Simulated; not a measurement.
# CH4, PBE: a self-consistent calculation at fixed positions

Program: an electronic-structure code (development build), plane waves with its own PAW datasets. The system is an isolated atom, molecule or cluster in a periodic box.

## Input

Lengths are in Å, energies in eV and positions fractional. Keys for the starting density, mixing and convergence are left out.

```yaml
crystal:
  lattice:
    - [12.776814, 0.0, 0.0]
    - [0.0, 12.790314, 0.0]
    - [0.0, 0.0, 12.834379]
  atoms:
    - { symbol: C, position: [0.4851012, 0.485146505, 0.495444843] }
    - { symbol: H, position: [0.474988343, 0.564588443, 0.472913635] }
    - { symbol: H, position: [0.435871599, 0.466601228, 0.566083394] }
    - { symbol: H, position: [0.462746944, 0.435411557, 0.433916606] }
    - { symbol: H, position: [0.564128401, 0.472513395, 0.516133765] }
kpoints:
  mp_grid: { grid: [1, 1, 1], shift: [0.0, 0.0, 0.0] }
magnetization:
  spin_polarized: false
scf:
  occupations: { method: fixed }
  lower_state_search: "off"
hamiltonian:
  pseudopotentials: { kind: paw }
  xc: pbe
basis:
  ecutwfc: 420
```

## Result

- Free energy: -315.6160 eV per cell, -63.1232 eV per atom (its zero depends on the PAW datasets)
- Valence electrons: 8
- k-points at the start of the run: 1
- Spin: not polarised

Electrons near each atom are the smooth valence density's integral over a sphere (radii in Å: C 1.06, H 0.66). The spheres may overlap, only waves up to 11 Å⁻¹ are summed, and the values aren't ionic charges.

| Atom | Electrons |
|---|---|
| C 1 | 4.67 |
| H 2 | 0.90 |
| H 3 | 0.83 |
| H 4 | 0.92 |
| H 5 | 0.91 |

Long-wave Fourier components of the smooth valence density, as its integral over the cell times exp(-iG·r), in electrons:

| h k l | d, Å | Re | Im |
|---|---|---|---|
| 0 0 1 | 12.834 | -7.61 | -0.18 |
| 0 1 0 | 12.790 | -7.58 | -0.73 |
| 1 0 0 | 12.777 | -7.58 | -0.74 |
| 0 1 1 | 9.060 | 7.21 | 0.81 |
| 0 1 -1 | 9.060 | 7.22 | 0.53 |
| 1 0 1 | 9.055 | 7.20 | 0.87 |
| 1 0 -1 | 9.055 | 7.23 | 0.48 |
| 1 1 0 | 9.039 | 7.11 | 1.37 |
| 1 -1 0 | 9.039 | 7.26 | 0.01 |
| 1 1 1 | 7.390 | -6.77 | -1.41 |
| 1 1 -1 | 7.390 | -6.80 | -1.10 |
| 1 -1 1 | 7.390 | -6.91 | -0.17 |
| 1 -1 -1 | 7.390 | -6.90 | 0.15 |
| 0 0 2 | 6.417 | 6.55 | 0.32 |

This state isn't known to be the ground state.
